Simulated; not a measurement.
# As2Mn2Yb, PBE: a self-consistent calculation at fixed positions

Program: an electronic-structure code (development build), plane waves with its own PAW datasets. The cell is strained, with displaced atoms. It was generated, and needn't be a real material.

## Input

Lengths are in Å, energies in eV and positions fractional. Keys for the starting density, mixing and convergence are left out.

```yaml
crystal:
  lattice:
    - [2.231994, 3.786227, -0.049413]
    - [-2.10534, 3.713103, 0.008625]
    - [-0.095641, -0.038806, 7.047352]
  atoms:
    - { symbol: As, position: [0.337968, 0.360699, 0.288293] }
    - { symbol: As, position: [0.644612, 0.683602, 0.737413] }
    - { symbol: Mn, position: [0.348076, 0.325089, 0.627734] }
    - { symbol: Mn, position: [0.656086, 0.650976, 0.37627] }
    - { symbol: Yb, position: [0.998235, 0.985506, 0.973518] }
kpoints:
  mp_grid: { grid: [5, 5, 3], shift: [0.0, 0.5, 0.5] }
magnetization:
  spin_polarized: false
scf:
  occupations: { method: fermi_dirac }
  lower_state_search: "off"
hamiltonian:
  pseudopotentials: { kind: paw }
  xc: pbe
basis:
  ecutwfc: 420
```

## Result

- Free energy: -31304.8903 eV per cell, -6260.9781 eV per atom (its zero depends on the PAW datasets)
- Energy extrapolated to zero smearing: -31304.6865 eV per cell
- Valence electrons: 84
- k-points at the start of the run: 38
- Spin: not polarised

Electrons near each atom are the smooth valence density's integral over a sphere (radii in Å: As 1.40, Mn 1.40, Yb 1.40). The spheres may overlap, only waves up to 11 Å⁻¹ are summed, and the values aren't ionic charges.

| Atom | Electrons |
|---|---|
| As 1 | 14.16 |
| As 2 | 14.16 |
| Mn 3 | 14.31 |
| Mn 4 | 14.26 |
| Yb 5 | 21.92 |

Long-wave Fourier components of the smooth valence density, as its integral over the cell times exp(-iG·r), in electrons:

| h k l | d, Å | Re | Im |
|---|---|---|---|
| 0 0 1 | 7.045 | -2.30 | 4.25 |
| 1 0 0 | 3.808 | -8.01 | -0.34 |
| 1 1 0 | 3.748 | -0.23 | 2.05 |
| 0 1 0 | 3.699 | -5.72 | 2.42 |
| 0 0 2 | 3.523 | -4.07 | 9.25 |
| 1 0 -1 | 3.391 | 32.5 | -0.06 |
| 1 1 -1 | 3.323 | 19.8 | 0.50 |
| 1 0 1 | 3.311 | 23.3 | 2.92 |
| 0 1 1 | 3.299 | 22.3 | 9.30 |
| 1 1 1 | 3.295 | 29.1 | 0.78 |
| 0 1 -1 | 3.251 | 31.3 | -2.88 |
| 1 0 -2 | 2.624 | 35.1 | -3.48 |
| 1 1 -2 | 2.580 | 9.53 | -3.99 |
| 0 1 2 | 2.574 | 10.9 | 1.22 |

This state isn't known to be the ground state.
